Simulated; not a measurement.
# Sr3P2O8, PBE: a self-consistent calculation at fixed positions

Program: an electronic-structure code (development build), plane waves with its own PAW datasets. The cell is a crystal's, with a point defect. It was generated, and needn't be a real material.

## Input

Lengths are in Å, energies in eV and positions fractional. Keys for the starting density, mixing and convergence are left out.

```yaml
crystal:
  lattice:
    - [2.693727, 4.762598, -0.047379]
    - [-2.776661, 4.81048, 0.047354]
    - [-0.088316, -3.191044, 6.584261]
  atoms:
    - { symbol: Sr, position: [0.997445, 0.00427, 0.002326] }
    - { symbol: Sr, position: [0.791009, 0.790248, 0.379489] }
    - { symbol: Sr, position: [0.202899, 0.213842, 0.620534] }
    - { symbol: P, position: [0.595316, 0.594172, 0.783292] }
    - { symbol: O, position: [0.407871, 0.411295, 0.222869] }
    - { symbol: O, position: [0.676584, 0.671164, 0.010887] }
    - { symbol: O, position: [0.326996, 0.327006, 0.983276] }
    - { symbol: O, position: [0.719469, 0.253477, 0.694365] }
    - { symbol: O, position: [0.71856, 0.723061, 0.697812] }
    - { symbol: O, position: [0.25037, 0.721568, 0.696356] }
    - { symbol: O, position: [0.276576, 0.748944, 0.296943] }
    - { symbol: O, position: [0.736694, 0.285168, 0.303371] }
    - { symbol: P, position: [0.270262, 0.27776, 0.298836] }
kpoints:
  mp_grid: { grid: [4, 4, 3], shift: [0.5, 0.0, 0.5] }
magnetization:
  spin_polarized: false
scf:
  occupations: { method: fermi_dirac }
  lower_state_search: "off"
hamiltonian:
  pseudopotentials: { kind: paw }
  xc: pbe
basis:
  ecutwfc: 420
```

## Result

- Free energy: -16682.0738 eV per cell, -1283.2364 eV per atom (its zero depends on the PAW datasets)
- Energy extrapolated to zero smearing: -16681.9969 eV per cell
- Valence electrons: 88
- k-points at the start of the run: 24
- Spin: not polarised

Electrons near each atom are the smooth valence density's integral over a sphere (radii in Å: Sr 1.40, P 1.39, O 0.95). The spheres may overlap, only waves up to 11 Å⁻¹ are summed, and the values aren't ionic charges.

| Atom | Electrons |
|---|---|
| Sr 1 | 8.12 |
| Sr 2 | 8.15 |
| Sr 3 | 8.11 |
| P 4 | 9.27 |
| O 5 | 5.81 |
| O 6 | 5.92 |
| O 7 | 5.52 |
| O 8 | 5.82 |
| O 9 | 5.85 |
| O 10 | 5.85 |
| O 11 | 5.55 |
| O 12 | 5.60 |
| P 13 | 5.55 |

Long-wave Fourier components of the smooth valence density, as the integral over the cell of the density times exp(-iG·r), in electrons:

| h k l | d, Å | Re | Im |
|---|---|---|---|
| 0 0 1 | 6.581 | -1.02 | 0.00 |
| 0 1 0 | 4.681 | -5.39 | 1.07 |
| 1 1 -1 | 4.652 | -4.77 | 3.13 |
| 1 0 0 | 4.552 | -4.75 | 1.28 |
| 1 1 0 | 4.306 | 5.04 | 0.94 |
| 1 0 -1 | 4.304 | 1.72 | -2.33 |
| 0 1 -1 | 4.254 | 1.47 | -2.05 |
| 0 1 1 | 3.488 | -2.76 | 0.56 |
| 1 1 -2 | 3.437 | -8.33 | -1.67 |
| 1 0 1 | 3.358 | -3.15 | 0.49 |
| 0 0 2 | 3.291 | -11.0 | -2.68 |
| 1 0 -2 | 3.073 | 13.0 | -0.61 |
| 1 1 1 | 3.045 | 8.98 | -2.95 |
| 0 1 -2 | 3.001 | 12.1 | -1.91 |

This state isn't known to be the ground state.
